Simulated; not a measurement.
# LuZn, r2SCAN: a self-consistent calculation at fixed positions

Program: an electronic-structure code (development build), plane waves with its own PAW datasets. The cell is a known structure type with other elements put in, at an estimated volume. It was generated, and needn't be a real material.

## Input

Lengths are in Å, energies in eV and positions fractional. Keys for the starting density, mixing and convergence are left out.

```yaml
crystal:
  lattice:
    - [3.665149, 0.0, 0.0]
    - [0.0, 3.665149, 0.0]
    - [0.0, 0.0, 3.665149]
  atoms:
    - { symbol: Lu, position: [0.0, 0.0, 0.0] }
    - { symbol: Zn, position: [0.5, 0.5, 0.5] }
kpoints:
  mp_grid: { grid: [5, 5, 5], shift: [0.0, 0.0, 0.0] }
magnetization:
  spin_polarized: false
scf:
  occupations: { method: fermi_dirac }
  lower_state_search: "off"
hamiltonian:
  pseudopotentials: { kind: paw }
  xc: r2scan
basis:
  ecutwfc: 500
```

## Result

- Free energy: -18069.8852 eV per cell, -9034.9426 eV per atom (its zero depends on the PAW datasets)
- Energy extrapolated to zero smearing: -18069.8598 eV per cell
- Valence electrons: 37
- k-points at the start of the run: 10
- Spin: not polarised

Electrons near each atom are the smooth valence density's integral over a sphere (radii in Å: Lu 1.40, Zn 1.40). The spheres may overlap, only waves up to 11 Å⁻¹ are summed, and the values aren't ionic charges.

| Atom | Electrons |
|---|---|
| Lu 1 | 22.67 |
| Zn 2 | 11.17 |

Long-wave Fourier components of the smooth valence density, as its integral over the cell times exp(-iG·r), in electrons:

| h k l | d, Å | Re | Im |
|---|---|---|---|
| 0 0 1 | 3.665 | 9.59 | 0.00 |
| 0 1 0 | 3.665 | 9.59 | 0.00 |
| 1 0 0 | 3.665 | 9.59 | 0.00 |
| 0 1 1 | 2.592 | 23.3 | 0.00 |
| 0 1 -1 | 2.592 | 23.3 | 0.00 |
| 1 0 1 | 2.592 | 23.3 | 0.00 |
| 1 0 -1 | 2.592 | 23.3 | 0.00 |
| 1 1 0 | 2.592 | 23.3 | 0.00 |
| 1 -1 0 | 2.592 | 23.3 | 0.00 |
| 1 1 1 | 2.116 | 6.74 | 0.00 |
| 1 1 -1 | 2.116 | 6.74 | 0.00 |
| 1 -1 1 | 2.116 | 6.74 | 0.00 |
| 1 -1 -1 | 2.116 | 6.74 | 0.00 |
| 0 0 2 | 1.833 | 17.4 | 0.00 |

This state isn't known to be the ground state.
